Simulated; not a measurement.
# C4Zn2N4, a composed functional: a self-consistent calculation at fixed positions

Program: an electronic-structure code (development build), plane waves with its own PAW datasets. The cell is disordered. It was generated, and needn't be a real material.

## Input

Lengths are in Å, energies in eV and positions fractional. Keys for the starting density, mixing and convergence are left out.

```yaml
crystal:
  lattice:
    - [5.543697, -0.023689, 0.191274]
    - [0.301961, 6.04423, 1.668696]
    - [-1.165213, 0.545344, 6.465332]
  atoms:
    - { symbol: C, position: [0.348488, 0.671063, 0.155087] }
    - { symbol: C, position: [0.935438, 0.374601, 0.330813] }
    - { symbol: C, position: [0.364405, 0.342795, 0.535518] }
    - { symbol: C, position: [0.6912, 0.053397, 0.496385] }
    - { symbol: Zn, position: [0.205699, 0.891997, 0.471544] }
    - { symbol: Zn, position: [0.788465, 0.55527, 0.672804] }
    - { symbol: "N", position: [0.370052, 0.145289, 0.962902] }
    - { symbol: "N", position: [0.784497, 0.782399, 0.196677] }
    - { symbol: "N", position: [0.877072, 0.170973, 0.062232] }
    - { symbol: "N", position: [0.994655, 0.912488, 0.858522] }
kpoints:
  mp_grid: { grid: [4, 3, 3], shift: [0.0, 0.5, 0.5] }
magnetization:
  spin_polarized: false
scf:
  occupations: { method: methfessel_paxton, width: 0.1042 }
  lower_state_search: "off"
hamiltonian:
  pseudopotentials: { kind: paw }
  xc: { exchange: r2scan, correlation: pbesol }
basis:
  ecutwfc: 500
```

## Result

- Free energy: -9163.9794 eV per cell, -916.3979 eV per atom (its zero depends on the PAW datasets)
- Energy extrapolated to zero smearing: -9163.9777 eV per cell
- Valence electrons: 60
- k-points at the start of the run: 19
- Spin: not polarised

Electrons near each atom are the smooth valence density's integral over a sphere (radii in Å: C 1.06, Zn 1.40, N 1.02). The spheres may overlap, only waves up to 11 Å⁻¹ are summed, and the values aren't ionic charges.

| Atom | Electrons |
|---|---|
| C 1 | 2.77 |
| C 2 | 2.85 |
| C 3 | 2.87 |
| C 4 | 2.86 |
| Zn 5 | 10.52 |
| Zn 6 | 10.53 |
| N 7 | 4.01 |
| N 8 | 4.07 |
| N 9 | 4.07 |
| N 10 | 4.07 |

Long-wave Fourier components of the smooth valence density, as the integral over the cell of the density times exp(-iG·r), in electrons:

| h k l | d, Å | Re | Im |
|---|---|---|---|
| 0 0 1 | 6.127 | -8.96 | 0.98 |
| 0 1 0 | 5.887 | 5.29 | 6.04 |
| 1 0 0 | 5.458 | 8.58 | 3.67 |
| 0 1 1 | 5.238 | 3.28 | -10.9 |
| 1 0 -1 | 4.472 | 4.86 | 2.69 |
| 1 1 0 | 4.237 | 2.87 | -7.86 |
| 1 -1 -1 | 3.877 | -7.58 | 5.66 |
| 1 -1 0 | 3.803 | 1.37 | -14.8 |
| 1 0 1 | 3.768 | -5.11 | 4.17 |
| 1 1 1 | 3.688 | 0.42 | 2.01 |
| 0 1 -1 | 3.663 | 1.84 | -0.48 |
| 1 1 -1 | 3.312 | -4.26 | 9.37 |
| 0 1 2 | 3.206 | 17.1 | 5.21 |
| 0 2 1 | 3.102 | -3.98 | -0.91 |

This state isn't known to be the ground state.
